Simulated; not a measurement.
# NbF6Ba2Tb, PBE: a self-consistent calculation at fixed positions

Program: an electronic-structure code (development build), plane waves with its own PAW datasets. The cell is a known structure type with other elements put in, then strained and with its atoms displaced. It was generated, and needn't be a real material.

## Input

Lengths are in Å, energies in eV and positions fractional. Keys for the starting density, mixing and convergence are left out.

```yaml
crystal:
  lattice:
    - [0.014834, 6.270294, -0.039989]
    - [6.466897, 0.014834, -0.015656]
    - [3.25196, 3.170904, -4.557619]
  atoms:
    - { symbol: Nb, position: [0.509931, 0.50377, 0.976137] }
    - { symbol: F, position: [0.31164, 0.263713, 0.945548] }
    - { symbol: F, position: [0.228272, 0.698882, 0.013574] }
    - { symbol: F, position: [0.739823, 0.748446, 0.008419] }
    - { symbol: F, position: [0.782675, 0.32718, 0.964787] }
    - { symbol: Ba, position: [0.723255, 0.203388, 0.52167] }
    - { symbol: Ba, position: [0.253511, 0.780969, 0.477212] }
    - { symbol: F, position: [0.272061, 0.252877, 0.47345] }
    - { symbol: F, position: [0.700786, 0.75227, 0.558929] }
    - { symbol: Tb, position: [0.992783, 0.998839, 0.980004] }
kpoints:
  mp_grid: { grid: [4, 4, 4], shift: [0.5, 0.0, 0.5] }
magnetization:
  spin_polarized: false
scf:
  occupations: { method: fermi_dirac }
  lower_state_search: "off"
hamiltonian:
  pseudopotentials: { kind: paw }
  xc: pbe
basis:
  ecutwfc: 420
```

## Result

- Free energy: -31247.4930 eV per cell, -3124.7493 eV per atom (its zero depends on the PAW datasets)
- Energy extrapolated to zero smearing: -31246.9227 eV per cell
- Valence electrons: 94
- k-points at the start of the run: 32
- Spin: not polarised

Electrons near each atom are the smooth valence density's integral over a sphere (radii in Å: Nb 1.40, F 0.96, Ba 1.40, Tb 1.40). The spheres may overlap, only waves up to 11 Å⁻¹ are summed, and the values aren't ionic charges.

| Atom | Electrons |
|---|---|
| Nb 1 | 11.72 |
| F 2 | 6.70 |
| F 3 | 6.70 |
| F 4 | 6.72 |
| F 5 | 6.73 |
| Ba 6 | 7.38 |
| Ba 7 | 7.38 |
| F 8 | 6.70 |
| F 9 | 6.77 |
| Tb 10 | 17.06 |

Long-wave Fourier components of the smooth valence density, as its integral over the cell times exp(-iG·r), in electrons:

| h k l | d, Å | Re | Im |
|---|---|---|---|
| 0 1 1 | 5.275 | -0.62 | 1.40 |
| 0 1 0 | 5.251 | 3.04 | 0.90 |
| 1 0 1 | 5.186 | 3.95 | 1.77 |
| 1 0 0 | 5.125 | 0.71 | 1.37 |
| 0 0 1 | 4.529 | 25.1 | 7.10 |
| 1 1 1 | 4.512 | 24.2 | 1.57 |
| 1 -1 0 | 4.491 | 25.0 | -0.94 |
| 0 2 1 | 3.233 | 17.4 | 1.85 |
| 1 1 2 | 3.217 | 15.7 | 6.93 |
| 1 -1 1 | 3.198 | 16.4 | 2.06 |
| 1 -1 -1 | 3.180 | 16.1 | -6.81 |
| 1 1 0 | 3.177 | 14.3 | 1.23 |
| 2 0 1 | 3.135 | 15.6 | 6.59 |
| 1 2 2 | 2.752 | -4.20 | 3.38 |

This state isn't known to be the ground state.
